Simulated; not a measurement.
# S8TlZr5, a composed functional: a self-consistent calculation at fixed positions

Program: an electronic-structure code (development build), plane waves with its own PAW datasets. The cell is a known structure type with other elements put in, at an estimated volume. It was generated, and needn't be a real material.

## Input

Lengths are in Å, energies in eV and positions fractional. Keys for the starting density, mixing and convergence are left out.

```yaml
crystal:
  lattice:
    - [0.0, 3.420558, 0.0]
    - [9.04878, -1.710279, 0.0]
    - [2.126611, 0.0, -8.56756]
  atoms:
    - { symbol: S, position: [0.2955, 0.519, 0.6589] }
    - { symbol: S, position: [0.7765, 0.481, 0.3411] }
    - { symbol: Tl, position: [0.0, 0.0, 0.0] }
    - { symbol: Zr, position: [0.555, 0.0, 0.5] }
    - { symbol: Zr, position: [0.1947, 0.3014, 0.5088] }
    - { symbol: Zr, position: [0.8933, 0.6986, 0.4912] }
    - { symbol: S, position: [0.6219, 0.1698, 0.6832] }
    - { symbol: S, position: [0.4521, 0.8302, 0.3168] }
    - { symbol: S, position: [0.7024, 0.3228, 0.9987] }
    - { symbol: S, position: [0.3796, 0.6772, 0.0013] }
    - { symbol: Zr, position: [0.8296, 0.5812, 0.8538] }
    - { symbol: Zr, position: [0.2484, 0.4188, 0.1462] }
    - { symbol: S, position: [0.9471, 0.8522, 0.6756] }
    - { symbol: S, position: [0.0949, 0.1478, 0.3244] }
kpoints:
  mp_grid: { grid: [5, 2, 2], shift: [0.5, 0.5, 0.5] }
magnetization:
  spin_polarized: false
scf:
  occupations: { method: cold, width: 0.0198 }
  lower_state_search: "off"
hamiltonian:
  pseudopotentials: { kind: paw }
  xc: { exchange: r2scan, correlation: pbe }
basis:
  ecutwfc: 500
```

## Result

- Free energy: -39698.8017 eV per cell, -2835.6287 eV per atom (its zero depends on the PAW datasets)
- Energy extrapolated to zero smearing: -39698.8018 eV per cell
- Valence electrons: 121
- k-points at the start of the run: 10
- Spin: not polarised

Electrons near each atom are the smooth valence density's integral over a sphere (radii in Å: S 1.32, Tl 1.40, Zr 1.40). The spheres may overlap, only waves up to 11 Å⁻¹ are summed, and the values aren't ionic charges.

| Atom | Electrons |
|---|---|
| S 1 | 5.69 |
| S 2 | 5.69 |
| Tl 3 | 11.13 |
| Zr 4 | 10.44 |
| Zr 5 | 10.38 |
| Zr 6 | 10.38 |
| S 7 | 5.64 |
| S 8 | 5.64 |
| S 9 | 5.67 |
| S 10 | 5.67 |
| Zr 11 | 10.39 |
| Zr 12 | 10.39 |
| S 13 | 5.74 |
| S 14 | 5.74 |

Long-wave Fourier components of the smooth valence density, as its integral over the cell times exp(-iG·r), in electrons:

| h k l | d, Å | Re | Im |
|---|---|---|---|
| 0 1 0 | 8.782 | -6.92 | 0.00 |
| 0 0 1 | 8.568 | -11.7 | 0.00 |
| 0 1 1 | 7.038 | -14.2 | 0.00 |
| 0 1 -1 | 5.505 | -0.28 | 0.00 |
| 0 2 0 | 4.391 | 9.18 | 0.00 |
| 0 2 1 | 4.357 | 24.6 | 0.00 |
| 0 0 2 | 4.284 | 23.8 | 0.00 |
| 0 1 2 | 4.278 | 1.75 | 0.00 |
| 0 2 -1 | 3.574 | 1.68 | 0.00 |
| 0 1 -2 | 3.530 | 16.3 | 0.00 |
| 0 2 2 | 3.519 | 10.5 | 0.00 |
| 1 0 0 | 3.357 | 8.86 | 0.79 |
| 1 -1 0 | 3.357 | 8.86 | 0.79 |
| 1 0 1 | 3.176 | -4.18 | 1.99 |

This state isn't known to be the ground state.
